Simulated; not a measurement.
# BaTiO3, PBEsol: a self-consistent calculation at fixed positions

Program: an electronic-structure code (development build), plane waves with its own PAW datasets. The cell matches entry 9016084 of the Crystallography Open Database, at 1.020 times its volume per atom.

## Input

Lengths are in Å, energies in eV and positions fractional. Keys for the starting density, mixing and convergence are left out.

```yaml
crystal:
  lattice:
    - [-4.01046774, 0.0, 0.0]
    - [0.0, -2.85582629, 2.8646342]
    - [0.0, 2.85582629, 2.8646342]
  atoms:
    - { symbol: Ba, position: [0.0, 0.0, 0.0] }
    - { symbol: Ti, position: [0.5, 0.5079, 0.5079] }
    - { symbol: O, position: [0.0, 0.4921, 0.4921] }
    - { symbol: O, position: [0.5, 0.99371, 0.50251] }
    - { symbol: O, position: [0.5, 0.50251, 0.99371] }
kpoints:
  mp_grid: { grid: [5, 5, 5], shift: [0.0, 0.0, 0.0] }
magnetization:
  spin_polarized: false
scf:
  occupations: { method: fermi_dirac }
  lower_state_search: "off"
hamiltonian:
  pseudopotentials: { kind: paw }
  xc: pbesol
basis:
  ecutwfc: 420
```

## Result

- Free energy: -10027.3919 eV per cell, -2005.4784 eV per atom (its zero depends on the PAW datasets)
- Energy extrapolated to zero smearing: -10027.3919 eV per cell
- Valence electrons: 40
- k-points at the start of the run: 27
- Spin: not polarised

Electrons near each atom are the smooth valence density's integral over a sphere (radii in Å: Ba 1.40, Ti 1.40, O 0.95). The spheres may overlap, only waves up to 11 Å⁻¹ are summed, and the values aren't ionic charges.

| Atom | Electrons |
|---|---|
| Ba 1 | 7.43 |
| Ti 2 | 11.61 |
| O 3 | 5.67 |
| O 4 | 5.66 |
| O 5 | 5.66 |

Long-wave Fourier components of the smooth valence density, as its integral over the cell times exp(-iG·r), in electrons:

| h k l | d, Å | Re | Im |
|---|---|---|---|
| 0 0 1 | 4.045 | -8.50 | 0.47 |
| 0 1 0 | 4.045 | -8.50 | 0.47 |
| 1 0 0 | 4.011 | -8.51 | 0.00 |
| 0 1 1 | 2.865 | 5.60 | -0.48 |
| 0 1 -1 | 2.856 | 5.64 | 0.00 |
| 1 0 1 | 2.848 | 5.60 | -0.81 |
| 1 0 -1 | 2.848 | 5.60 | 0.81 |
| 1 1 0 | 2.848 | 5.60 | -0.81 |
| 1 -1 0 | 2.848 | 5.60 | 0.81 |
| 1 1 1 | 2.331 | 7.08 | 1.12 |
| 1 -1 -1 | 2.331 | 7.08 | -1.12 |
| 1 1 -1 | 2.326 | 7.03 | 0.00 |
| 1 -1 1 | 2.326 | 7.03 | 0.00 |
| 0 0 2 | 2.022 | 14.9 | -0.02 |

This state isn't known to be the ground state.
